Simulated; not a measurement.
# Br2B2N2H10, a composed functional: a self-consistent calculation at fixed positions

Program: an electronic-structure code (development build), plane waves with its own PAW datasets. The cell is a slab in vacuum. It was generated, and needn't be a real material.

## Input

Lengths are in Å, energies in eV and positions fractional. Keys for the starting density, mixing and convergence are left out.

```yaml
crystal:
  lattice:
    - [4.430388, 0.0, 0.0]
    - [0.561937, -4.441701, 0.0]
    - [0.0, 0.0, 20.812881]
  atoms:
    - { symbol: Br, position: [0.332654, 0.63486, 0.358606] }
    - { symbol: Br, position: [0.65649, 0.359458, 0.152361] }
    - { symbol: B, position: [0.126531, 0.844602, 0.281558] }
    - { symbol: B, position: [0.86605, 0.135163, 0.076427] }
    - { symbol: "N", position: [0.890695, 0.100341, 0.321299] }
    - { symbol: "N", position: [0.094775, 0.882127, 0.10573] }
    - { symbol: H, position: [0.309511, 0.952638, 0.256673] }
    - { symbol: H, position: [0.65666, 0.038608, 0.051129] }
    - { symbol: H, position: [0.023697, 0.686877, 0.254544] }
    - { symbol: H, position: [0.96246, 0.314679, 0.054349] }
    - { symbol: H, position: [0.766535, 0.192167, 0.27794] }
    - { symbol: H, position: [0.191557, 0.767209, 0.067343] }
    - { symbol: H, position: [0.742126, 0.007112, 0.34162] }
    - { symbol: H, position: [0.270868, 0.983209, 0.139443] }
    - { symbol: H, position: [0.987375, 0.256963, 0.342709] }
    - { symbol: H, position: [0.980139, 0.731002, 0.140308] }
kpoints:
  mp_grid: { grid: [4, 4, 1], shift: [0.5, 0.5, 0.0] }
magnetization:
  spin_polarized: false
scf:
  occupations: { method: fermi_dirac }
  lower_state_search: "off"
hamiltonian:
  pseudopotentials: { kind: paw }
  xc: { exchange: { b88: 0.34, rpw86: 0.66 }, correlation: pbe }
basis:
  ecutwfc: 420
```

## Result

- Free energy: -6875.0089 eV per cell, -429.6881 eV per atom (its zero depends on the PAW datasets)
- Energy extrapolated to zero smearing: -6875.0089 eV per cell
- Valence electrons: 40
- k-points at the start of the run: 8
- Spin: not polarised

Electrons near each atom are the smooth valence density's integral over a sphere (radii in Å: Br 1.40, B 1.15, N 1.02, H 0.66). The spheres may overlap, only waves up to 11 Å⁻¹ are summed, and the values aren't ionic charges.

| Atom | Electrons |
|---|---|
| Br 1 | 6.21 |
| Br 2 | 6.20 |
| B 3 | 3.71 |
| B 4 | 3.83 |
| N 5 | 5.61 |
| N 6 | 5.38 |
| H 7 | 0.87 |
| H 8 | 0.81 |
| H 9 | 0.93 |
| H 10 | 0.93 |
| H 11 | 0.80 |
| H 12 | 0.95 |
| H 13 | 1.15 |
| H 14 | 0.70 |
| H 15 | 1.03 |
| H 16 | 0.74 |

Long-wave Fourier components of the smooth valence density, as its integral over the cell times exp(-iG·r), in electrons:

| h k l | d, Å | Re | Im |
|---|---|---|---|
| 0 0 1 | 20.813 | 6.10 | -29.9 |
| 0 0 2 | 10.406 | -8.13 | -3.42 |
| 0 0 3 | 6.938 | 6.07 | -8.81 |
| 0 0 4 | 5.203 | -12.6 | -12.7 |
| 0 1 0 | 4.442 | 5.52 | 0.49 |
| 1 0 0 | 4.395 | 7.10 | 0.42 |
| 0 1 1 | 4.344 | 3.26 | -5.92 |
| 0 1 -1 | 4.344 | 2.08 | 1.73 |
| 1 0 1 | 4.301 | 2.92 | -2.19 |
| 1 0 -1 | 4.301 | 2.57 | 7.88 |
| 0 0 5 | 4.163 | -10.9 | 7.79 |
| 0 1 2 | 4.085 | -2.94 | -1.76 |
| 0 1 -2 | 4.085 | 1.56 | 0.99 |
| 1 0 2 | 4.049 | 2.29 | -1.56 |

This state isn't known to be the ground state.
